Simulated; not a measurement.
# CeCuMg2, PBE: a self-consistent calculation at fixed positions

Program: an electronic-structure code (development build), plane waves with its own PAW datasets. The cell is a known structure type with other elements put in, then strained and with its atoms displaced. It was generated, and needn't be a real material.

## Input

Lengths are in Å, energies in eV and positions fractional. Keys for the starting density, mixing and convergence are left out.

```yaml
crystal:
  lattice:
    - [0.000841, 3.359912, 3.712983]
    - [3.42751, -0.028969, 3.742793]
    - [3.419265, 3.381477, -0.020724]
  atoms:
    - { symbol: Ce, position: [0.484364, 0.533293, 0.483412] }
    - { symbol: Cu, position: [0.023013, 0.01796, 0.993352] }
    - { symbol: Mg, position: [0.30987, 0.21539, 0.228782] }
    - { symbol: Mg, position: [0.765473, 0.742663, 0.781305] }
kpoints:
  mp_grid: { grid: [5, 5, 5], shift: [0.5, 0.5, 0.5] }
magnetization:
  spin_polarized: false
scf:
  occupations: { method: fermi_dirac }
  lower_state_search: "off"
hamiltonian:
  pseudopotentials: { kind: paw }
  xc: pbe
basis:
  ecutwfc: 420
```

## Result

- Free energy: -17047.5712 eV per cell, -4261.8928 eV per atom (its zero depends on the PAW datasets)
- Energy extrapolated to zero smearing: -17047.4304 eV per cell
- Valence electrons: 51
- k-points at the start of the run: 63
- Spin: not polarised

Electrons near each atom are the smooth valence density's integral over a sphere (radii in Å: Ce 1.40, Cu 1.40, Mg 1.40). The spheres may overlap, only waves up to 11 Å⁻¹ are summed, and the values aren't ionic charges.

| Atom | Electrons |
|---|---|
| Ce 1 | 9.44 |
| Cu 2 | 18.26 |
| Mg 3 | 9.05 |
| Mg 4 | 9.05 |

Long-wave Fourier components of the smooth valence density, as its integral over the cell times exp(-iG·r), in electrons:

| h k l | d, Å | Re | Im |
|---|---|---|---|
| 0 1 0 | 4.072 | 10.9 | -0.22 |
| 0 0 1 | 4.060 | 12.2 | -0.13 |
| 1 1 1 | 4.029 | 7.38 | -3.21 |
| 1 0 0 | 4.029 | 7.21 | -2.50 |
| 1 1 0 | 3.738 | 6.11 | -3.13 |
| 0 1 1 | 3.423 | 6.39 | -3.13 |
| 1 0 1 | 3.385 | 6.17 | 3.50 |
| 1 2 1 | 2.528 | 28.5 | -5.04 |
| 0 1 -1 | 2.527 | 28.9 | -0.90 |
| 1 0 -1 | 2.521 | 28.4 | -5.00 |
| 2 1 1 | 2.491 | 27.5 | -9.07 |
| 1 -1 0 | 2.409 | 27.2 | -4.01 |
| 1 1 2 | 2.404 | 27.5 | -4.00 |
| 1 2 0 | 2.224 | 8.79 | -3.72 |

This state isn't known to be the ground state.
